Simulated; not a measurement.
# Na2Fe2F6, r2SCAN: a self-consistent calculation at fixed positions

Program: an electronic-structure code (development build), plane waves with its own PAW datasets. The cell is strained, with displaced atoms. It was generated, and needn't be a real material.

## Input

Lengths are in Å, energies in eV and positions fractional. Keys for the starting density, mixing and convergence are left out.

```yaml
crystal:
  lattice:
    - [3.14602, 0.001589, 0.010199]
    - [1.570425, -5.118669, 0.005415]
    - [-0.024245, 0.00046, -7.446788]
  atoms:
    - { symbol: Na, position: [0.778739, 0.530851, 0.740595] }
    - { symbol: Na, position: [0.25231, 0.52597, 0.287474] }
    - { symbol: Fe, position: [0.032814, 0.027275, 0.008837] }
    - { symbol: Fe, position: [0.031057, 0.013373, 0.526046] }
    - { symbol: F, position: [0.082208, 0.816052, 0.750216] }
    - { symbol: F, position: [0.892505, 0.165826, 0.265796] }
    - { symbol: F, position: [0.674474, 0.739694, 0.042031] }
    - { symbol: F, position: [0.392677, 0.30179, 0.585286] }
    - { symbol: F, position: [0.279034, 0.262908, 0.952851] }
    - { symbol: F, position: [0.586684, 0.754383, 0.451908] }
kpoints:
  mp_grid: { grid: [6, 4, 3], shift: [0.0, 0.5, 0.5] }
magnetization:
  spin_polarized: false
scf:
  occupations: { method: cold, width: 0.0734 }
  lower_state_search: "off"
hamiltonian:
  pseudopotentials: { kind: paw }
  xc: r2scan
total_charge: -1
basis:
  ecutwfc: 500
```

## Result

- Free energy: -16802.7629 eV per cell, -1680.2763 eV per atom (its zero depends on the PAW datasets)
- Energy extrapolated to zero smearing: -16802.7595 eV per cell
- Valence electrons: 93
- k-points at the start of the run: 36
- Spin: not polarised

Electrons near each atom are the smooth valence density's integral over a sphere (radii in Å: Na 1.40, Fe 1.40, F 0.96). The spheres may overlap, only waves up to 11 Å⁻¹ are summed, and the values aren't ionic charges.

| Atom | Electrons |
|---|---|
| Na 1 | 8.61 |
| Na 2 | 8.35 |
| Fe 3 | 16.11 |
| Fe 4 | 15.69 |
| F 5 | 6.79 |
| F 6 | 6.75 |
| F 7 | 6.73 |
| F 8 | 6.75 |
| F 9 | 6.84 |
| F 10 | 6.77 |

Long-wave Fourier components of the smooth valence density, as its integral over the cell times exp(-iG·r), in electrons:

| h k l | d, Å | Re | Im |
|---|---|---|---|
| 0 0 1 | 7.447 | -2.19 | 3.54 |
| 0 1 0 | 5.120 | 15.4 | -0.06 |
| 0 1 -1 | 4.219 | 5.48 | -1.25 |
| 0 1 1 | 4.218 | -0.44 | -2.28 |
| 0 0 2 | 3.723 | 17.1 | -3.43 |
| 0 1 -2 | 3.011 | 29.8 | 1.78 |
| 0 1 2 | 3.011 | 26.2 | -8.26 |
| 1 0 0 | 3.008 | 20.1 | -5.07 |
| 1 1 0 | 3.006 | 15.0 | -6.58 |
| 1 0 -1 | 2.795 | 5.52 | -2.06 |
| 1 1 -1 | 2.794 | -8.29 | 0.03 |
| 1 0 1 | 2.783 | 3.03 | 3.00 |
| 1 1 1 | 2.782 | -3.42 | -6.72 |
| 0 2 0 | 2.560 | 7.00 | -6.80 |

This state isn't known to be the ground state.
